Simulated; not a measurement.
# AgC, a composed functional: a self-consistent calculation at fixed positions

Program: an electronic-structure code (development build), plane waves with its own PAW datasets. The cell is a known structure type with other elements put in, then strained and with its atoms displaced. It was generated, and needn't be a real material.

## Input

Lengths are in Å, energies in eV and positions fractional. Keys for the starting density, mixing and convergence are left out.

```yaml
crystal:
  lattice:
    - [2.913982, -0.011131, -0.004713]
    - [-0.011131, 2.950043, 0.002086]
    - [-0.004713, 0.002086, 2.905784]
  atoms:
    - { symbol: Ag, position: [0.010753, 0.057467, 0.954526] }
    - { symbol: C, position: [0.440248, 0.524185, 0.5581] }
kpoints:
  mp_grid: { grid: [6, 6, 6], shift: [0.5, 0.0, 0.5] }
magnetization:
  spin_polarized: false
scf:
  occupations: { method: fermi_dirac, width: 0.0193 }
  lower_state_search: "off"
hamiltonian:
  pseudopotentials: { kind: paw }
  xc: { exchange: r2scan, correlation: pbesol }
basis:
  ecutwfc: 500
```

## Result

- Free energy: -7860.1769 eV per cell, -3930.0884 eV per atom (its zero depends on the PAW datasets)
- Energy extrapolated to zero smearing: -7860.1758 eV per cell
- Valence electrons: 23
- k-points at the start of the run: 108
- Spin: not polarised

Electrons near each atom are the smooth valence density's integral over a sphere (radii in Å: Ag 1.40, C 1.06). The spheres may overlap, only waves up to 11 Å⁻¹ are summed, and the values aren't ionic charges.

| Atom | Electrons |
|---|---|
| Ag 1 | 18.18 |
| C 2 | 3.33 |

Long-wave Fourier components of the smooth valence density, as its integral over the cell times exp(-iG·r), in electrons:

| h k l | d, Å | Re | Im |
|---|---|---|---|
| 0 1 0 | 2.950 | 9.45 | -4.06 |
| 1 0 0 | 2.914 | 10.3 | -1.63 |
| 0 0 1 | 2.906 | 9.77 | 4.24 |
| 1 -1 0 | 2.081 | 9.49 | 3.15 |
| 0 1 1 | 2.072 | 9.79 | -1.23 |
| 0 1 -1 | 2.069 | 8.13 | -5.09 |
| 1 1 0 | 2.065 | 9.09 | -3.42 |
| 1 0 -1 | 2.061 | 9.05 | -2.30 |
| 1 0 1 | 2.054 | 9.62 | 1.90 |
| 1 -1 -1 | 1.694 | 6.05 | -0.43 |
| 1 -1 1 | 1.689 | 4.75 | 3.41 |
| 1 1 -1 | 1.684 | 4.34 | -4.50 |
| 1 1 1 | 1.682 | 5.69 | -0.82 |
| 0 2 0 | 1.475 | 4.01 | -3.34 |

This state isn't known to be the ground state.
